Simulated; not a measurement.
# Pb2Ti2O6, LDA +U: a self-consistent calculation at fixed positions

Program: an electronic-structure code (development build), plane waves with its own PAW datasets. The cell matches entry 2107532 of the Crystallography Open Database, at 1.010 times its volume per atom.

## Input

Lengths are in Å, energies in eV and positions fractional. Keys for the starting density, mixing and convergence are left out.

```yaml
crystal:
  lattice:
    - [3.98059921, 3.98059921, 0.0]
    - [3.98059921, -3.98059921, 0.0]
    - [0.0, 0.0, 3.98059921]
  atoms:
    - { symbol: Pb, position: [0.0, 0.0, 0.0] }
    - { symbol: Pb, position: [0.5, 0.5, 0.0] }
    - { symbol: Ti, position: [0.0, 0.5, 0.5], spin: 1.0 }
    - { symbol: Ti, position: [0.5, 0.0, 0.5], spin: 1.0 }
    - { symbol: O, position: [0.25, 0.75, 0.5] }
    - { symbol: O, position: [0.75, 0.25, 0.5] }
    - { symbol: O, position: [0.25, 0.25, 0.5] }
    - { symbol: O, position: [0.75, 0.75, 0.5] }
    - { symbol: O, position: [0.0, 0.5, 0.0] }
    - { symbol: O, position: [0.5, 0.0, 0.0] }
kpoints:
  mp_grid: { grid: [3, 3, 5], shift: [0.5, 0.5, 0.5] }
magnetization:
  spin_polarized: true
scf:
  occupations: { method: fermi_dirac, width: 0.0317 }
  lower_state_search: "off"
hamiltonian:
  pseudopotentials: { kind: paw }
  xc: lda
  hubbard:
    projectors: all-electron-ortho-atomic
    sites: [{ species: Ti, l: d, u_eff: 3.04 }]
basis:
  ecutwfc: 420
```

## Result

- Free energy: -31439.9502 eV per cell, -3143.9950 eV per atom (its zero depends on the PAW datasets)
- Energy extrapolated to zero smearing: -31439.9502 eV per cell
- Valence electrons: 88
- k-points at the start of the run: 9
- Spin: collinear, with every site's spin moment under 0.01 μB

Electrons near each atom are the smooth valence density's integral over a sphere (radii in Å: Pb 1.40, Ti 1.40, O 0.95). The spheres may overlap, only waves up to 11 Å⁻¹ are summed, and the values aren't ionic charges.

| Atom | Electrons |
|---|---|
| Pb 1 | 11.77 |
| Pb 2 | 11.77 |
| Ti 3 | 11.69 |
| Ti 4 | 11.69 |
| O 5 | 5.65 |
| O 6 | 5.65 |
| O 7 | 5.65 |
| O 8 | 5.65 |
| O 9 | 5.66 |
| O 10 | 5.66 |

Long-wave Fourier components of the smooth valence density, as its integral over the cell times exp(-iG·r), in electrons:

| h k l | d, Å | Re | Im |
|---|---|---|---|
| 0 0 1 | 3.981 | -8.59 | 0.00 |
| 1 1 0 | 3.981 | -8.59 | 0.00 |
| 1 -1 0 | 3.981 | -8.59 | 0.00 |
| 0 2 0 | 2.815 | 18.8 | 0.00 |
| 1 1 1 | 2.815 | 18.8 | 0.00 |
| 1 1 -1 | 2.815 | 18.8 | 0.00 |
| 1 -1 1 | 2.815 | 18.8 | 0.00 |
| 1 -1 -1 | 2.815 | 18.8 | 0.00 |
| 2 0 0 | 2.815 | 18.8 | 0.00 |
| 0 2 1 | 2.298 | 21.1 | 0.00 |
| 0 2 -1 | 2.298 | 21.1 | 0.00 |
| 2 0 1 | 2.298 | 21.1 | 0.00 |
| 2 0 -1 | 2.298 | 21.1 | 0.00 |
| 0 0 2 | 1.990 | 35.9 | 0.00 |

This state isn't known to be the ground state.
